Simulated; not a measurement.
# NaAs, PBE with spin-orbit coupling: a self-consistent calculation at fixed positions

Program: an electronic-structure code (development build), plane waves with its own PAW datasets. The cell is a known structure type with other elements put in, at an estimated volume. It was generated, and needn't be a real material.

## Input

Lengths are in Å, energies in eV and positions fractional. Keys for the starting density, mixing and convergence are left out.

```yaml
crystal:
  lattice:
    - [0.0, 2.813365, 2.813365]
    - [2.813365, 0.0, 2.813365]
    - [2.813365, 2.813365, 0.0]
  atoms:
    - { symbol: Na, position: [0.0, 0.0, 0.0] }
    - { symbol: As, position: [0.5, 0.5, 0.5] }
kpoints:
  mp_grid: { grid: [6, 6, 6], shift: [0.0, 0.0, 0.0] }
magnetization:
  noncollinear: true
  spin_orbit: true
scf:
  occupations: { method: fermi_dirac }
hamiltonian:
  pseudopotentials: { kind: paw_fr }
  xc: pbe
basis:
  ecutwfc: 420
```

## Result

- Free energy: -6341.9239 eV per cell, -3170.9620 eV per atom (its zero depends on the PAW datasets)
- Energy extrapolated to zero smearing: -6341.8867 eV per cell
- Valence electrons: 24
- k-points at the start of the run: 16
- Spin: spinor wavefunctions, with every site's spin moment under 0.01 μB

Electrons near each atom are the smooth valence density's integral over a sphere (radii in Å: Na 1.40, As 1.40). The spheres may overlap, only waves up to 11 Å⁻¹ are summed, and the values aren't ionic charges.

| Atom | Electrons |
|---|---|
| Na 1 | 8.48 |
| As 2 | 13.73 |

Long-wave Fourier components of the smooth valence density, as the integral over the cell of the density times exp(-iG·r), in electrons:

| h k l | d, Å | Re | Im |
|---|---|---|---|
| 0 0 1 | 3.249 | -3.65 | 0.00 |
| 0 1 0 | 3.249 | -3.65 | 0.00 |
| 1 0 0 | 3.249 | -3.65 | 0.00 |
| 1 1 1 | 3.249 | -3.65 | 0.00 |
| 0 1 1 | 2.813 | 16.0 | 0.00 |
| 1 0 1 | 2.813 | 16.0 | 0.00 |
| 1 1 0 | 2.813 | 16.0 | 0.00 |
| 0 1 -1 | 1.989 | 12.4 | 0.00 |
| 1 0 -1 | 1.989 | 12.4 | 0.00 |
| 1 1 2 | 1.989 | 12.4 | 0.00 |
| 1 2 1 | 1.989 | 12.4 | 0.00 |
| 1 -1 0 | 1.989 | 12.4 | 0.00 |
| 2 1 1 | 1.989 | 12.4 | 0.00 |
| 0 1 2 | 1.696 | -1.36 | 0.00 |

This state isn't known to be the ground state.
